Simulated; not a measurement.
# SNd, PBE +U with spin-orbit coupling: a self-consistent calculation at fixed positions

Program: an electronic-structure code (development build), plane waves with its own PAW datasets. The cell is a known structure type with other elements put in, then strained and with its atoms displaced. It was generated, and needn't be a real material.

## Input

Lengths are in Å, energies in eV and positions fractional. Keys for the starting density, mixing and convergence are left out.

```yaml
crystal:
  lattice:
    - [-0.027553, 2.828689, 2.89872]
    - [2.880411, -0.006934, 2.878101]
    - [2.942089, 2.869748, -0.068612]
  atoms:
    - { symbol: S, position: [0.027263, 0.959988, 0.004023] }
    - { symbol: Nd, position: [0.545198, 0.448103, 0.472465], spin: 3, spin_axis: [0.71575, 0.69815, -0.01669] }
kpoints:
  mp_grid: { grid: [5, 5, 5], shift: [0.5, 0.5, 0.0] }
magnetization:
  noncollinear: true
  spin_orbit: true
scf:
  occupations: { method: gaussian, width: 0.061 }
hamiltonian:
  pseudopotentials: { kind: paw_fr }
  xc: pbe
  hubbard:
    projectors: all-electron-ortho-atomic
    sites: [{ species: Nd, l: f, u_eff: 2.58 }]
basis:
  ecutwfc: 420
```

## Result

- Free energy: -8243.9804 eV per cell, -4121.9902 eV per atom (its zero depends on the PAW datasets)
- Energy extrapolated to zero smearing: -8243.9773 eV per cell
- Valence electrons: 20
- k-points at the start of the run: 125
- Spin: spinor wavefunctions
- Total spin moment of the cell: about (-0.9, 1.9, 2.7) μB

Electrons near each atom are the smooth valence density's integral over a sphere (radii in Å: S 1.32, Nd 1.40). The spheres may overlap, only waves up to 11 Å⁻¹ are summed, and the values aren't ionic charges. The spin moments are the program's own, under a smooth weight round each atom that overlaps its neighbours', so an atom can show some of a neighbour's spin and they needn't add up to the total.

| Atom | Electrons | Spin moment (x, y, z), μB |
|---|---|---|
| S 1 | 5.45 | 0.00, -0.01, -0.01 |
| Nd 2 | 11.58 | -0.82, 1.68, 2.40 |

Eigenvalues of the Hubbard occupation matrices (spin and orbital together):

- Nd 2 4f: 0.00 0.00 0.00 0.00 0.01 0.01 0.01 0.01 0.01 0.01 0.39 0.99 0.99 0.99

Long-wave Fourier components of the smooth valence density, as its integral over the cell times exp(-iG·r), in electrons:

| h k l | d, Å | Re | Im |
|---|---|---|---|
| 0 0 1 | 3.413 | -4.27 | -1.41 |
| 1 0 0 | 3.349 | -4.06 | 1.56 |
| 0 1 0 | 3.320 | -4.00 | -1.60 |
| 1 1 1 | 3.309 | -4.11 | -1.42 |
| 0 1 1 | 2.924 | 8.11 | 3.63 |
| 1 1 0 | 2.921 | 8.95 | 0.47 |
| 1 0 1 | 2.852 | 8.53 | -1.16 |
| 1 0 -1 | 2.099 | 4.24 | -1.74 |
| 0 1 -1 | 2.058 | 4.29 | 0.78 |
| 1 1 2 | 2.054 | 4.08 | 1.32 |
| 1 2 1 | 2.036 | 3.73 | 2.00 |
| 1 -1 0 | 2.030 | 3.52 | -2.26 |
| 2 1 1 | 2.024 | 4.14 | -0.33 |
| 1 1 -1 | 1.783 | -1.96 | 0.35 |

This state isn't known to be the ground state. An open f shell has many self-consistent states, and a run often ends in a higher one.
